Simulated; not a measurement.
# NiSrLi2S4, r2SCAN: a self-consistent calculation at fixed positions

Program: an electronic-structure code (development build), plane waves with its own PAW datasets. The cell is a known structure type with other elements put in, at an estimated volume. It was generated, and needn't be a real material.

## Input

Lengths are in Å, energies in eV and positions fractional. Keys for the starting density, mixing and convergence are left out.

```yaml
crystal:
  lattice:
    - [-3.20678244, 3.20678244, 3.81308086]
    - [3.20678244, -3.20678244, 3.81308086]
    - [3.20678244, 3.20678244, -3.81308086]
  atoms:
    - { symbol: Ni, position: [0.0, 0.0, 0.0] }
    - { symbol: Sr, position: [0.5, 0.5, 0.0] }
    - { symbol: Li, position: [0.25, 0.75, 0.5] }
    - { symbol: Li, position: [0.75, 0.25, 0.5] }
    - { symbol: S, position: [0.03526, 0.03526, 0.4132] }
    - { symbol: S, position: [0.96474, 0.37794, 0.0] }
    - { symbol: S, position: [0.62206, 0.62206, 0.5868] }
    - { symbol: S, position: [0.37794, 0.96474, 0.0] }
kpoints:
  mp_grid: { grid: [4, 4, 4], shift: [0.0, 0.0, 0.0] }
magnetization:
  spin_polarized: true
scf:
  occupations: { method: gaussian, width: 0.0609 }
hamiltonian:
  pseudopotentials: { kind: paw }
  xc: r2scan
basis:
  ecutwfc: 500
```

## Result

- Free energy: -13442.3154 eV per cell, -1680.2894 eV per atom (its zero depends on the PAW datasets)
- Energy extrapolated to zero smearing: -13442.3079 eV per cell
- Valence electrons: 58
- k-points at the start of the run: 36 (the crystal's symmetry wasn't imposed)
- Spin: collinear
- Total spin moment of the cell: about 2.2 μB

Electrons near each atom are the smooth valence density's integral over a sphere (radii in Å: Ni 1.38, Sr 1.40, Li 1.40, S 1.32). The spheres may overlap, only waves up to 11 Å⁻¹ are summed, and the values aren't ionic charges. The spin moments are the program's own, from other spheres that don't overlap.

| Atom | Electrons | Spin moment, μB |
|---|---|---|
| Ni 1 | 17.54 | 1.39 |
| Sr 2 | 8.03 | 0.01 |
| Li 3 | 3.02 | 0.01 |
| Li 4 | 3.02 | 0.01 |
| S 5 | 5.32 | 0.12 |
| S 6 | 5.32 | 0.12 |
| S 7 | 5.32 | 0.12 |
| S 8 | 5.32 | 0.12 |

Long-wave Fourier components of the smooth valence density, as its integral over the cell times exp(-iG·r), in electrons:

| h k l | d, Å | Re | Im |
|---|---|---|---|
| 0 1 -1 | 4.909 | 11.1 | 0.00 |
| 1 0 0 | 4.909 | 11.1 | 0.00 |
| 0 1 0 | 4.909 | 11.1 | 0.00 |
| 1 0 -1 | 4.909 | 11.1 | 0.00 |
| 0 0 1 | 4.535 | 19.0 | 0.00 |
| 1 -1 0 | 4.535 | 19.0 | 0.00 |
| 1 1 -1 | 3.813 | 8.36 | 0.00 |
| 1 -1 1 | 3.207 | 12.5 | 0.00 |
| 1 -1 -1 | 3.207 | 12.5 | 0.00 |
| 1 1 0 | 2.918 | 21.1 | -7.85 |
| 2 0 -1 | 2.918 | 21.1 | 7.85 |
| 0 2 -1 | 2.918 | 21.1 | 7.85 |
| 1 1 -2 | 2.918 | 21.1 | -7.85 |
| 1 0 1 | 2.685 | 7.76 | -3.78 |

This state isn't known to be the ground state.
